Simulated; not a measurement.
# Fe2C2O6, a composed functional: a self-consistent calculation at fixed positions

Program: an electronic-structure code (development build), plane waves with its own PAW datasets. The cell matches entry 9015650 of the Crystallography Open Database, at 1.045 times its volume per atom.

## Input

Lengths are in Å, energies in eV and positions fractional. Keys for the starting density, mixing and convergence are left out.

```yaml
crystal:
  lattice:
    - [2.30318268, 1.32974676, 4.66827069]
    - [-2.30318268, 1.32974676, 4.66827069]
    - [0.0, -2.65948337, 4.66827069]
  atoms:
    - { symbol: Fe, position: [0.0, 0.0, 0.0] }
    - { symbol: Fe, position: [0.5, 0.5, 0.5] }
    - { symbol: C, position: [0.25, 0.25, 0.25] }
    - { symbol: C, position: [0.75, 0.75, 0.75] }
    - { symbol: O, position: [0.5295, 0.9705, 0.25] }
    - { symbol: O, position: [0.25, 0.5295, 0.9705] }
    - { symbol: O, position: [0.9705, 0.25, 0.5295] }
    - { symbol: O, position: [0.4705, 0.0295, 0.75] }
    - { symbol: O, position: [0.75, 0.4705, 0.0295] }
    - { symbol: O, position: [0.0295, 0.75, 0.4705] }
kpoints:
  mp_grid: { grid: [5, 5, 5], shift: [0.5, 0.5, 0.5] }
magnetization:
  spin_polarized: false
scf:
  occupations: { method: fermi_dirac, width: 0.0655 }
  lower_state_search: "off"
hamiltonian:
  pseudopotentials: { kind: paw }
  xc: { exchange: { slater: 0.85, rpbe: 0.15 }, correlation: lda }
basis:
  ecutwfc: 420
```

## Result

- Free energy: -12704.8249 eV per cell, -1270.4825 eV per atom (its zero depends on the PAW datasets)
- Energy extrapolated to zero smearing: -12704.8211 eV per cell
- Valence electrons: 76
- k-points at the start of the run: 19
- Spin: not polarised

Electrons near each atom are the smooth valence density's integral over a sphere (radii in Å: Fe 1.40, C 1.06, O 0.95). The spheres may overlap, only waves up to 11 Å⁻¹ are summed, and the values aren't ionic charges.

| Atom | Electrons |
|---|---|
| Fe 1 | 16.00 |
| Fe 2 | 16.00 |
| C 3 | 5.94 |
| C 4 | 5.94 |
| O 5 | 5.96 |
| O 6 | 5.96 |
| O 7 | 5.96 |
| O 8 | 5.96 |
| O 9 | 5.96 |
| O 10 | 5.96 |

Long-wave Fourier components of the smooth valence density, as its integral over the cell times exp(-iG·r), in electrons:

| h k l | d, Å | Re | Im |
|---|---|---|---|
| 0 1 1 | 3.466 | 13.8 | 0.00 |
| 1 0 1 | 3.466 | 13.8 | 0.00 |
| 1 1 0 | 3.466 | 13.8 | 0.00 |
| 1 1 2 | 2.631 | 29.5 | 0.00 |
| 1 2 1 | 2.631 | 29.5 | 0.00 |
| 2 1 1 | 2.631 | 29.5 | 0.00 |
| 2 2 2 | 2.334 | -5.17 | 0.00 |
| 0 1 -1 | 2.303 | 12.7 | 0.00 |
| 1 0 -1 | 2.303 | 12.7 | 0.00 |
| 1 -1 0 | 2.303 | 12.7 | 0.00 |
| 0 2 1 | 2.066 | 14.6 | 0.00 |
| 1 0 2 | 2.066 | 14.6 | 0.00 |
| 2 0 1 | 2.066 | -14.6 | 0.00 |
| 0 1 2 | 2.066 | -14.6 | 0.00 |

This state isn't known to be the ground state.
